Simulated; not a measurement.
# O2S6Na6P2, PBE: a self-consistent calculation at fixed positions

Program: an electronic-structure code (development build), plane waves with its own PAW datasets. The cell matches entry 1533013 of the Crystallography Open Database, at 1.014 times its volume per atom.

## Input

Lengths are in Å, energies in eV and positions fractional. Keys for the starting density, mixing and convergence are left out.

```yaml
crystal:
  lattice:
    - [4.777343, 5.799972, 0.0]
    - [4.777343, -5.799972, 0.0]
    - [0.0, 0.0, -5.959861]
  atoms:
    - { symbol: O, position: [0.803, 0.197, 0.3886] }
    - { symbol: O, position: [0.197, 0.803, 0.8886] }
    - { symbol: S, position: [0.6191, 0.3809, 0.7279] }
    - { symbol: S, position: [0.3809, 0.6191, 0.2279] }
    - { symbol: Na, position: [0.315, 0.0834, 0.7505] }
    - { symbol: Na, position: [0.685, 0.9166, 0.2505] }
    - { symbol: Na, position: [0.9166, 0.685, 0.7505] }
    - { symbol: Na, position: [0.0834, 0.315, 0.2505] }
    - { symbol: S, position: [0.6894, 0.9548, 0.7747] }
    - { symbol: S, position: [0.3106, 0.0452, 0.2747] }
    - { symbol: S, position: [0.0452, 0.3106, 0.7747] }
    - { symbol: S, position: [0.9548, 0.6894, 0.2747] }
    - { symbol: P, position: [0.794, 0.206, 0.645] }
    - { symbol: P, position: [0.206, 0.794, 0.145] }
    - { symbol: Na, position: [0.3684, 0.6316, 0.7062] }
    - { symbol: Na, position: [0.6316, 0.3684, 0.2062] }
kpoints:
  mp_grid: { grid: [3, 3, 3], shift: [0.5, 0.5, 0.0] }
magnetization:
  spin_polarized: false
scf:
  occupations: { method: gaussian, width: 0.1289 }
  lower_state_search: "off"
hamiltonian:
  pseudopotentials: { kind: paw }
  xc: pbe
basis:
  ecutwfc: 420
```

## Result

- Free energy: -16991.8865 eV per cell, -1061.9929 eV per atom (its zero depends on the PAW datasets)
- Energy extrapolated to zero smearing: -16991.8865 eV per cell
- Valence electrons: 112
- k-points at the start of the run: 8
- Spin: not polarised

Electrons near each atom are the smooth valence density's integral over a sphere (radii in Å: O 0.95, S 1.32, Na 1.40, P 1.39). The spheres may overlap, only waves up to 11 Å⁻¹ are summed, and the values aren't ionic charges.

| Atom | Electrons |
|---|---|
| O 1 | 5.89 |
| O 2 | 5.89 |
| S 3 | 5.46 |
| S 4 | 5.46 |
| Na 5 | 8.30 |
| Na 6 | 8.30 |
| Na 7 | 8.30 |
| Na 8 | 8.30 |
| S 9 | 5.47 |
| S 10 | 5.47 |
| S 11 | 5.47 |
| S 12 | 5.47 |
| P 13 | 6.60 |
| P 14 | 6.60 |
| Na 15 | 8.27 |
| Na 16 | 8.27 |

Long-wave Fourier components of the smooth valence density, as the integral over the cell of the density times exp(-iG·r), in electrons:

| h k l | d, Å | Re | Im |
|---|---|---|---|
| 0 1 0 | 7.375 | 1.09 | 0.00 |
| 1 0 0 | 7.375 | 1.09 | 0.00 |
| 1 -1 0 | 5.800 | -13.9 | 0.00 |
| 1 1 0 | 4.777 | 5.61 | 0.00 |
| 0 1 1 | 4.636 | -7.70 | 8.27 |
| 0 1 -1 | 4.636 | 7.70 | 8.27 |
| 1 0 1 | 4.636 | 7.70 | -8.27 |
| 1 0 -1 | 4.636 | -7.70 | -8.27 |
| 1 -1 1 | 4.157 | 9.53 | -7.28 |
| 1 -1 -1 | 4.157 | -9.53 | -7.28 |
| 0 2 0 | 3.688 | -14.2 | 0.00 |
| 2 0 0 | 3.688 | -14.2 | 0.00 |
| 1 -2 0 | 3.584 | -5.91 | 0.00 |
| 2 -1 0 | 3.584 | -5.91 | 0.00 |

This state isn't known to be the ground state.
